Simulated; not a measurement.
# Mo2S8Cl2Pb2, PBE: a self-consistent calculation at fixed positions

Program: an electronic-structure code (development build), plane waves with its own PAW datasets. The cell is a known structure type with other elements put in, then strained and with its atoms displaced. It was generated, and needn't be a real material.

## Input

Lengths are in Å, energies in eV and positions fractional. Keys for the starting density, mixing and convergence are left out.

```yaml
crystal:
  lattice:
    - [8.171375, -0.197757, -0.121719]
    - [-0.197757, 8.345571, 0.121398]
    - [-0.092656, 0.092411, 6.067314]
  atoms:
    - { symbol: Mo, position: [0.742906, 0.226218, 0.992035] }
    - { symbol: Mo, position: [0.259752, 0.752593, 0.014574] }
    - { symbol: S, position: [0.241623, 0.984512, 0.196428] }
    - { symbol: S, position: [0.522782, 0.247301, 0.199776] }
    - { symbol: S, position: [0.27445, 0.548621, 0.206001] }
    - { symbol: S, position: [0.959989, 0.25175, 0.213495] }
    - { symbol: S, position: [0.747653, 0.036054, 0.770691] }
    - { symbol: S, position: [0.027046, 0.750055, 0.790022] }
    - { symbol: S, position: [0.760963, 0.446882, 0.779832] }
    - { symbol: S, position: [0.447853, 0.741151, 0.811967] }
    - { symbol: Cl, position: [0.248515, 0.248015, 0.725023] }
    - { symbol: Cl, position: [0.742073, 0.747632, 0.283277] }
    - { symbol: Pb, position: [0.255317, 0.248928, 0.236605] }
    - { symbol: Pb, position: [0.749227, 0.734594, 0.745017] }
kpoints:
  mp_grid: { grid: [3, 2, 3], shift: [0.5, 0.0, 0.5] }
magnetization:
  spin_polarized: false
scf:
  occupations: { method: fermi_dirac }
  lower_state_search: "off"
hamiltonian:
  pseudopotentials: { kind: paw }
  xc: pbe
basis:
  ecutwfc: 420
```

## Result

- Free energy: -43097.6059 eV per cell, -3078.4004 eV per atom (its zero depends on the PAW datasets)
- Energy extrapolated to zero smearing: -43097.4994 eV per cell
- Valence electrons: 118
- k-points at the start of the run: 10
- Spin: not polarised

Electrons near each atom are the smooth valence density's integral over a sphere (radii in Å: Mo 1.40, S 1.32, Cl 1.28, Pb 1.40). The spheres may overlap, only waves up to 11 Å⁻¹ are summed, and the values aren't ionic charges.

| Atom | Electrons |
|---|---|
| Mo 1 | 13.08 |
| Mo 2 | 13.37 |
| S 3 | 5.57 |
| S 4 | 5.60 |
| S 5 | 5.64 |
| S 6 | 5.45 |
| S 7 | 5.50 |
| S 8 | 5.48 |
| S 9 | 5.44 |
| S 10 | 5.70 |
| Cl 11 | 6.12 |
| Cl 12 | 6.12 |
| Pb 13 | 12.43 |
| Pb 14 | 12.24 |

Long-wave Fourier components of the smooth valence density, as its integral over the cell times exp(-iG·r), in electrons:

| h k l | d, Å | Re | Im |
|---|---|---|---|
| 0 1 0 | 8.336 | 1.09 | -0.76 |
| 1 0 0 | 8.162 | -2.15 | -0.48 |
| 0 0 1 | 6.063 | 32.0 | -0.17 |
| 1 -1 0 | 5.974 | 3.25 | 0.25 |
| 1 1 0 | 5.699 | -2.00 | -0.05 |
| 0 1 1 | 4.972 | -19.5 | -1.99 |
| 1 0 -1 | 4.936 | 22.9 | -4.73 |
| 0 1 -1 | 4.838 | 22.8 | 0.22 |
| 1 0 1 | 4.801 | -26.6 | -1.28 |
| 1 -1 -1 | 4.348 | -23.8 | 2.53 |
| 1 -1 1 | 4.169 | -21.8 | -0.09 |
| 0 2 0 | 4.168 | -50.1 | -6.09 |
| 1 1 -1 | 4.154 | 22.7 | 0.89 |
| 1 1 1 | 4.151 | 22.8 | 0.42 |

This state isn't known to be the ground state.
